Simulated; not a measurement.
# Pd3Sc, r2SCAN: a self-consistent calculation at fixed positions

Program: an electronic-structure code (development build), plane waves with its own PAW datasets. The cell is a known structure type with other elements put in, at an estimated volume. It was generated, and needn't be a real material.

## Input

Lengths are in Å, energies in eV and positions fractional. Keys for the starting density, mixing and convergence are left out.

```yaml
crystal:
  lattice:
    - [3.998316, 0.0, 0.0]
    - [0.0, 3.998316, 0.0]
    - [0.0, 0.0, 3.998316]
  atoms:
    - { symbol: Pd, position: [0.0, 0.5, 0.5] }
    - { symbol: Pd, position: [0.5, 0.0, 0.5] }
    - { symbol: Pd, position: [0.5, 0.5, 0.0] }
    - { symbol: Sc, position: [0.0, 0.0, 0.0] }
kpoints:
  mp_grid: { grid: [5, 5, 5], shift: [0.0, 0.0, 0.0] }
magnetization:
  spin_polarized: false
scf:
  occupations: { method: fermi_dirac, width: 0.0907 }
  lower_state_search: "off"
hamiltonian:
  pseudopotentials: { kind: paw }
  xc: r2scan
basis:
  ecutwfc: 500
```

## Result

- Free energy: -23101.3708 eV per cell, -5775.3427 eV per atom (its zero depends on the PAW datasets)
- Energy extrapolated to zero smearing: -23101.3341 eV per cell
- Valence electrons: 65
- k-points at the start of the run: 10
- Spin: not polarised

Electrons near each atom are the smooth valence density's integral over a sphere (radii in Å: Pd 1.40, Sc 1.40). The spheres may overlap, only waves up to 11 Å⁻¹ are summed, and the values aren't ionic charges.

| Atom | Electrons |
|---|---|
| Pd 1 | 17.41 |
| Pd 2 | 17.41 |
| Pd 3 | 17.41 |
| Sc 4 | 9.60 |

Long-wave Fourier components of the smooth valence density, as its integral over the cell times exp(-iG·r), in electrons:

| h k l | d, Å | Re | Im |
|---|---|---|---|
| 0 0 1 | 3.998 | -6.29 | 0.00 |
| 0 1 0 | 3.998 | -6.29 | 0.00 |
| 1 0 0 | 3.998 | -6.29 | 0.00 |
| 0 1 1 | 2.827 | -5.17 | 0.00 |
| 0 1 -1 | 2.827 | -5.17 | 0.00 |
| 1 0 1 | 2.827 | -5.17 | 0.00 |
| 1 0 -1 | 2.827 | -5.17 | 0.00 |
| 1 1 0 | 2.827 | -5.17 | 0.00 |
| 1 -1 0 | 2.827 | -5.17 | 0.00 |
| 1 1 1 | 2.308 | 31.8 | 0.00 |
| 1 1 -1 | 2.308 | 31.8 | 0.00 |
| 1 -1 1 | 2.308 | 31.8 | 0.00 |
| 1 -1 -1 | 2.308 | 31.8 | 0.00 |
| 0 0 2 | 1.999 | 26.2 | 0.00 |

This state isn't known to be the ground state.
